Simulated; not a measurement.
# O3ZrCaSeY, a composed functional: a self-consistent calculation at fixed positions

Program: an electronic-structure code (development build), plane waves with its own PAW datasets. The cell is a stack of two films. It was generated, and needn't be a real material.

## Input

Lengths are in Å, energies in eV and positions fractional. Keys for the starting density, mixing and convergence are left out.

```yaml
crystal:
  lattice:
    - [3.996426, -0.042987, -0.00611]
    - [0.042987, -3.998227, 0.036647]
    - [-0.011849, -0.071066, 7.888648]
  atoms:
    - { symbol: O, position: [0.818649, 0.889383, 0.395457] }
    - { symbol: O, position: [0.806364, 0.410603, 0.138605] }
    - { symbol: O, position: [0.296823, 0.911806, 0.125912] }
    - { symbol: Zr, position: [0.82609, 0.935792, 0.13791] }
    - { symbol: Ca, position: [0.305522, 0.416183, 0.383387] }
    - { symbol: Se, position: [0.840066, 0.467881, 0.750192] }
    - { symbol: "Y", position: [0.342298, 0.921948, 0.760624] }
kpoints:
  mp_grid: { grid: [5, 5, 3], shift: [0.0, 0.0, 0.5] }
magnetization:
  spin_polarized: false
scf:
  occupations: { method: fermi_dirac, width: 0.0125 }
  lower_state_search: "off"
hamiltonian:
  pseudopotentials: { kind: paw }
  xc: { exchange: r2scan, correlation: pbesol }
basis:
  ecutwfc: 500
```

## Result

- Free energy: -17097.3093 eV per cell, -2442.4728 eV per atom (its zero depends on the PAW datasets)
- Energy extrapolated to zero smearing: -17097.3083 eV per cell
- Valence electrons: 67
- k-points at the start of the run: 38
- Spin: not polarised

Electrons near each atom are the smooth valence density's integral over a sphere (radii in Å: O 0.95, Zr 1.40, Ca 1.40, Se 1.40, Y 1.40). The spheres may overlap, only waves up to 11 Å⁻¹ are summed, and the values aren't ionic charges.

| Atom | Electrons |
|---|---|
| O 1 | 5.65 |
| O 2 | 5.85 |
| O 3 | 5.84 |
| Zr 4 | 10.87 |
| Ca 5 | 8.26 |
| Se 6 | 15.23 |
| Y 7 | 8.88 |

Long-wave Fourier components of the smooth valence density, as its integral over the cell times exp(-iG·r), in electrons:

| h k l | d, Å | Re | Im |
|---|---|---|---|
| 0 0 1 | 7.888 | 4.16 | -1.60 |
| 0 1 0 | 3.997 | -1.45 | 3.53 |
| 1 0 0 | 3.996 | 6.90 | 10.3 |
| 0 0 2 | 3.944 | -19.7 | -5.25 |
| 0 1 1 | 3.592 | 6.97 | -7.95 |
| 1 0 -1 | 3.569 | 3.14 | 3.48 |
| 1 0 1 | 3.560 | 0.51 | 4.49 |
| 0 1 -1 | 3.539 | 4.43 | 11.6 |
| 1 1 0 | 2.857 | -3.78 | -8.26 |
| 0 1 2 | 2.833 | 7.80 | -5.54 |
| 1 0 -2 | 2.812 | -9.55 | -2.64 |
| 1 0 2 | 2.802 | 2.92 | -8.80 |
| 1 -1 0 | 2.796 | -5.96 | -6.60 |
| 0 1 -2 | 2.782 | 4.37 | 5.88 |

This state isn't known to be the ground state.
